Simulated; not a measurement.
# Li2FeCl4, LDA with spin-orbit coupling: a self-consistent calculation at fixed positions

Program: an electronic-structure code (development build), plane waves with its own PAW datasets. The cell is a known structure type with other elements put in, at an estimated volume. It was generated, and needn't be a real material.

## Input

Lengths are in Å, energies in eV and positions fractional. Keys for the starting density, mixing and convergence are left out.

```yaml
crystal:
  lattice:
    - [0.0, 4.55998337, 0.0]
    - [4.55998337, 0.0, 0.0]
    - [2.27999169, 2.27999169, -7.31677864]
  atoms:
    - { symbol: Li, position: [0.357, 0.357, 0.286] }
    - { symbol: Li, position: [0.643, 0.643, 0.714] }
    - { symbol: Fe, position: [0.0, 0.0, 0.0], spin: 4, spin_axis: [0.61378, -0.60269, 0.50994] }
    - { symbol: Cl, position: [0.149, 0.149, 0.702] }
    - { symbol: Cl, position: [0.851, 0.851, 0.298] }
    - { symbol: Cl, position: [0.5, 0.0, 0.0] }
    - { symbol: Cl, position: [0.0, 0.5, 0.0] }
kpoints:
  mp_grid: { grid: [4, 4, 3], shift: [0.0, 0.0, 0.0] }
magnetization:
  noncollinear: true
  spin_orbit: true
scf:
  occupations: { method: gaussian, width: 0.207 }
hamiltonian:
  pseudopotentials: { kind: paw_fr }
  xc: lda
basis:
  ecutwfc: 420
```

## Result

- Free energy: -9006.4008 eV per cell, -1286.6287 eV per atom (its zero depends on the PAW datasets)
- Energy extrapolated to zero smearing: -9006.3429 eV per cell
- Valence electrons: 50
- k-points at the start of the run: 26
- Spin: spinor wavefunctions
- Total spin moment of the cell: about (0.0, 0.0, 3.0) μB

Electrons near each atom are the smooth valence density's integral over a sphere (radii in Å: Li 1.40, Fe 1.40, Cl 1.28). The spheres may overlap, only waves up to 11 Å⁻¹ are summed, and the values aren't ionic charges. The spin moments are the program's own, under a smooth weight round each atom that overlaps its neighbours', so an atom can show some of a neighbour's spin and they needn't add up to the total.

| Atom | Electrons | Spin moment (x, y, z), μB |
|---|---|---|
| Li 1 | 2.15 | 0.00, 0.00, 0.01 |
| Li 2 | 2.15 | 0.00, 0.00, 0.01 |
| Fe 3 | 16.17 | 0.00, 0.00, 2.45 |
| Cl 4 | 6.26 | 0.00, 0.00, 0.07 |
| Cl 5 | 6.26 | 0.00, 0.00, 0.07 |
| Cl 6 | 6.33 | 0.00, 0.00, 0.13 |
| Cl 7 | 6.33 | 0.00, 0.00, 0.13 |

Long-wave Fourier components of the smooth valence density, as its integral over the cell times exp(-iG·r), in electrons:

| h k l | d, Å | Re | Im |
|---|---|---|---|
| 0 0 1 | 7.317 | 22.6 | 0.00 |
| 0 1 1 | 4.354 | 16.8 | 0.00 |
| 1 0 1 | 4.354 | 16.8 | 0.00 |
| 0 1 0 | 4.354 | 16.8 | 0.00 |
| 1 0 0 | 4.354 | 16.8 | 0.00 |
| 0 0 2 | 3.658 | 10.6 | 0.00 |
| 0 1 2 | 3.331 | 7.60 | 0.00 |
| 1 0 2 | 3.331 | 7.60 | 0.00 |
| 0 1 -1 | 3.331 | 7.60 | 0.00 |
| 1 0 -1 | 3.331 | 7.60 | 0.00 |
| 1 1 1 | 3.224 | 15.4 | 0.00 |
| 1 -1 0 | 3.224 | 15.4 | 0.00 |
| 1 1 2 | 2.951 | 1.63 | 0.00 |
| 1 -1 1 | 2.951 | 1.63 | 0.00 |

This state isn't known to be the ground state.
